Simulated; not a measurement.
# Cd2V3O8, r2SCAN: a self-consistent calculation at fixed positions

Program: an electronic-structure code (development build), plane waves with its own PAW datasets. The cell is a crystal's, with a point defect. It was generated, and needn't be a real material.

## Input

Lengths are in Å, energies in eV and positions fractional. Keys for the starting density, mixing and convergence are left out.

```yaml
crystal:
  lattice:
    - [-0.00337, 4.305661, 4.408412]
    - [4.404124, -0.082731, 4.487773]
    - [4.526203, 4.507101, -0.20481]
  atoms:
    - { symbol: Cd, position: [0.981432, 0.958509, 0.026439] }
    - { symbol: Cd, position: [0.275335, 0.269777, 0.241331] }
    - { symbol: V, position: [0.122324, 0.641658, 0.66011] }
    - { symbol: V, position: [0.671858, 0.607754, 0.123997] }
    - { symbol: V, position: [0.595143, 0.087888, 0.676017] }
    - { symbol: O, position: [0.406132, 0.417532, 0.414049] }
    - { symbol: O, position: [0.416629, 0.845734, 0.865972] }
    - { symbol: O, position: [0.371052, 0.417478, 0.824471] }
    - { symbol: O, position: [0.839604, 0.410519, 0.868597] }
    - { symbol: O, position: [0.798653, 0.395036, 0.401719] }
    - { symbol: O, position: [0.865431, 0.878586, 0.82081] }
    - { symbol: O, position: [0.431499, 0.775644, 0.372289] }
    - { symbol: O, position: [0.838989, 0.873308, 0.458709] }
kpoints:
  mp_grid: { grid: [4, 4, 4], shift: [0.0, 0.0, 0.0] }
magnetization:
  spin_polarized: false
scf:
  occupations: { method: gaussian, width: 0.202 }
  lower_state_search: "off"
hamiltonian:
  pseudopotentials: { kind: paw }
  xc: r2scan
total_charge: -1
basis:
  ecutwfc: 500
```

## Result

- Free energy: -29826.5999 eV per cell, -2294.3538 eV per atom (its zero depends on the PAW datasets)
- Energy extrapolated to zero smearing: -29826.4973 eV per cell
- Valence electrons: 128
- k-points at the start of the run: 36
- Spin: not polarised

Electrons near each atom are the smooth valence density's integral over a sphere (radii in Å: Cd 1.40, V 1.40, O 0.95). The spheres may overlap, only waves up to 11 Å⁻¹ are summed, and the values aren't ionic charges.

| Atom | Electrons |
|---|---|
| Cd 1 | 18.71 |
| Cd 2 | 18.56 |
| V 3 | 12.81 |
| V 4 | 12.60 |
| V 5 | 12.70 |
| O 6 | 5.65 |
| O 7 | 5.62 |
| O 8 | 5.66 |
| O 9 | 5.54 |
| O 10 | 5.59 |
| O 11 | 5.87 |
| O 12 | 5.61 |
| O 13 | 5.62 |

Long-wave Fourier components of the smooth valence density, as its integral over the cell times exp(-iG·r), in electrons:

| h k l | d, Å | Re | Im |
|---|---|---|---|
| 0 0 1 | 5.384 | 8.70 | -2.14 |
| 0 1 0 | 5.193 | 1.48 | 2.86 |
| 1 0 0 | 5.072 | 0.98 | -0.12 |
| 1 1 1 | 5.070 | -12.1 | -5.69 |
| 1 1 0 | 4.542 | -0.61 | 19.4 |
| 0 1 1 | 4.465 | -2.50 | 13.5 |
| 1 0 1 | 4.440 | 4.99 | 9.80 |
| 0 1 -1 | 3.279 | 21.6 | -3.33 |
| 1 0 -1 | 3.227 | 20.3 | 0.46 |
| 1 1 2 | 3.189 | 39.5 | -2.10 |
| 1 2 1 | 3.143 | 37.2 | -7.04 |
| 1 -1 0 | 3.109 | 21.7 | -2.07 |
| 2 1 1 | 3.080 | 35.9 | 1.37 |
| 1 1 -1 | 2.806 | 26.2 | -18.4 |

This state isn't known to be the ground state.
